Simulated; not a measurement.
# Ge2TeCl5, r2SCAN: a self-consistent calculation at fixed positions

Program: an electronic-structure code (development build), plane waves with its own PAW datasets. The cell is a crystal's, with a point defect. It was generated, and needn't be a real material.

## Input

Lengths are in Å, energies in eV and positions fractional. Keys for the starting density, mixing and convergence are left out.

```yaml
crystal:
  lattice:
    - [0.025327, 4.682764, 4.719594]
    - [4.745157, -0.011619, 4.756539]
    - [4.735749, 4.710301, -0.002211]
  atoms:
    - { symbol: Ge, position: [0.248831, 0.264395, 0.230528] }
    - { symbol: Ge, position: [0.752655, 0.74417, 0.742519] }
    - { symbol: Te, position: [0.995809, 0.996353, 0.992397] }
    - { symbol: Cl, position: [0.235054, 0.752822, 0.219053] }
    - { symbol: Cl, position: [0.248179, 0.77325, 0.754713] }
    - { symbol: Cl, position: [0.751334, 0.214384, 0.776029] }
    - { symbol: Cl, position: [0.247054, 0.195496, 0.798831] }
    - { symbol: Cl, position: [0.774886, 0.748392, 0.227614] }
kpoints:
  mp_grid: { grid: [4, 4, 4], shift: [0.5, 0.0, 0.5] }
magnetization:
  spin_polarized: false
scf:
  occupations: { method: fermi_dirac }
  lower_state_search: "off"
hamiltonian:
  pseudopotentials: { kind: paw }
  xc: r2scan
basis:
  ecutwfc: 500
```

## Result

- Free energy: -21012.7675 eV per cell, -2626.5959 eV per atom (its zero depends on the PAW datasets)
- Energy extrapolated to zero smearing: -21012.6646 eV per cell
- Valence electrons: 79
- k-points at the start of the run: 32
- Spin: not polarised

Electrons near each atom are the smooth valence density's integral over a sphere (radii in Å: Ge 1.40, Te 1.40, Cl 1.28). The spheres may overlap, only waves up to 11 Å⁻¹ are summed, and the values aren't ionic charges.

| Atom | Electrons |
|---|---|
| Ge 1 | 12.26 |
| Ge 2 | 12.26 |
| Te 3 | 15.02 |
| Cl 4 | 6.41 |
| Cl 5 | 6.38 |
| Cl 6 | 6.41 |
| Cl 7 | 6.44 |
| Cl 8 | 6.37 |

Long-wave Fourier components of the smooth valence density, as its integral over the cell times exp(-iG·r), in electrons:

| h k l | d, Å | Re | Im |
|---|---|---|---|
| 0 1 0 | 5.476 | 15.6 | 6.31 |
| 0 0 1 | 5.462 | 18.6 | 5.99 |
| 1 1 1 | 5.458 | 15.8 | 6.92 |
| 1 0 0 | 5.419 | 14.9 | -5.18 |
| 1 1 0 | 4.739 | -5.33 | 1.08 |
| 0 1 1 | 4.728 | 4.86 | 2.66 |
| 1 0 1 | 4.702 | -5.43 | -3.20 |
| 1 2 1 | 3.359 | 26.4 | 3.42 |
| 0 1 -1 | 3.352 | 19.1 | -5.49 |
| 1 1 2 | 3.340 | 26.3 | 3.13 |
| 1 0 -1 | 3.335 | 26.4 | -2.02 |
| 1 -1 0 | 3.328 | 26.0 | -1.54 |
| 2 1 1 | 3.324 | 18.3 | 0.38 |
| 1 2 0 | 2.866 | 10.5 | 3.19 |

This state isn't known to be the ground state.
